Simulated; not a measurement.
# TaCo3Cr2, PBE: a self-consistent calculation at fixed positions

Program: an electronic-structure code (development build), plane waves with its own PAW datasets. The cell is a known structure type with other elements put in, at an estimated volume. It was generated, and needn't be a real material.

## Input

Lengths are in Å, energies in eV and positions fractional. Keys for the starting density, mixing and convergence are left out.

```yaml
crystal:
  lattice:
    - [2.578124, 4.46544, 0.0]
    - [-2.578124, 4.46544, 0.0]
    - [0.0, 0.0, 3.226498]
  atoms:
    - { symbol: Ta, position: [0.0, 0.0, 0.0] }
    - { symbol: Co, position: [0.5, 0.5, 0.5] }
    - { symbol: Co, position: [0.5, 0.0, 0.5] }
    - { symbol: Co, position: [0.0, 0.5, 0.5] }
    - { symbol: Cr, position: [0.3333, 0.3334, 0.0] }
    - { symbol: Cr, position: [0.6666, 0.6667, 0.0] }
kpoints:
  mp_grid: { grid: [4, 4, 6], shift: [0.0, 0.0, 0.0] }
magnetization:
  spin_polarized: false
scf:
  occupations: { method: fermi_dirac, width: 0.0778 }
  lower_state_search: "off"
hamiltonian:
  pseudopotentials: { kind: paw }
  xc: pbe
basis:
  ecutwfc: 420
```

## Result

- Free energy: -32062.7130 eV per cell, -5343.7855 eV per atom (its zero depends on the PAW datasets)
- Energy extrapolated to zero smearing: -32062.6124 eV per cell
- Valence electrons: 92
- k-points at the start of the run: 28
- Spin: not polarised

Electrons near each atom are the smooth valence density's integral over a sphere (radii in Å: Ta 1.40, Co 1.39, Cr 1.40). The spheres may overlap, only waves up to 11 Å⁻¹ are summed, and the values aren't ionic charges.

| Atom | Electrons |
|---|---|
| Ta 1 | 10.97 |
| Co 2 | 17.57 |
| Co 3 | 17.57 |
| Co 4 | 17.57 |
| Cr 5 | 14.47 |
| Cr 6 | 14.47 |

Long-wave Fourier components of the smooth valence density, as its integral over the cell times exp(-iG·r), in electrons:

| h k l | d, Å | Re | Im |
|---|---|---|---|
| 0 1 0 | 4.465 | -16.9 | 0.00 |
| 1 0 0 | 4.465 | -16.9 | 0.00 |
| 1 1 0 | 4.465 | -16.9 | 0.00 |
| 0 0 1 | 3.227 | -12.5 | 0.00 |
| 0 1 1 | 2.615 | 8.54 | 0.00 |
| 0 1 -1 | 2.615 | 8.54 | 0.00 |
| 1 0 1 | 2.615 | 8.54 | 0.00 |
| 1 0 -1 | 2.615 | 8.54 | 0.00 |
| 1 1 1 | 2.615 | 8.55 | 0.00 |
| 1 1 -1 | 2.615 | 8.55 | 0.00 |
| 1 -1 0 | 2.578 | 10.5 | 0.01 |
| 1 2 0 | 2.578 | 10.5 | -0.01 |
| 2 1 0 | 2.578 | 10.5 | 0.01 |
| 0 2 0 | 2.233 | 28.2 | 0.00 |

This state isn't known to be the ground state.
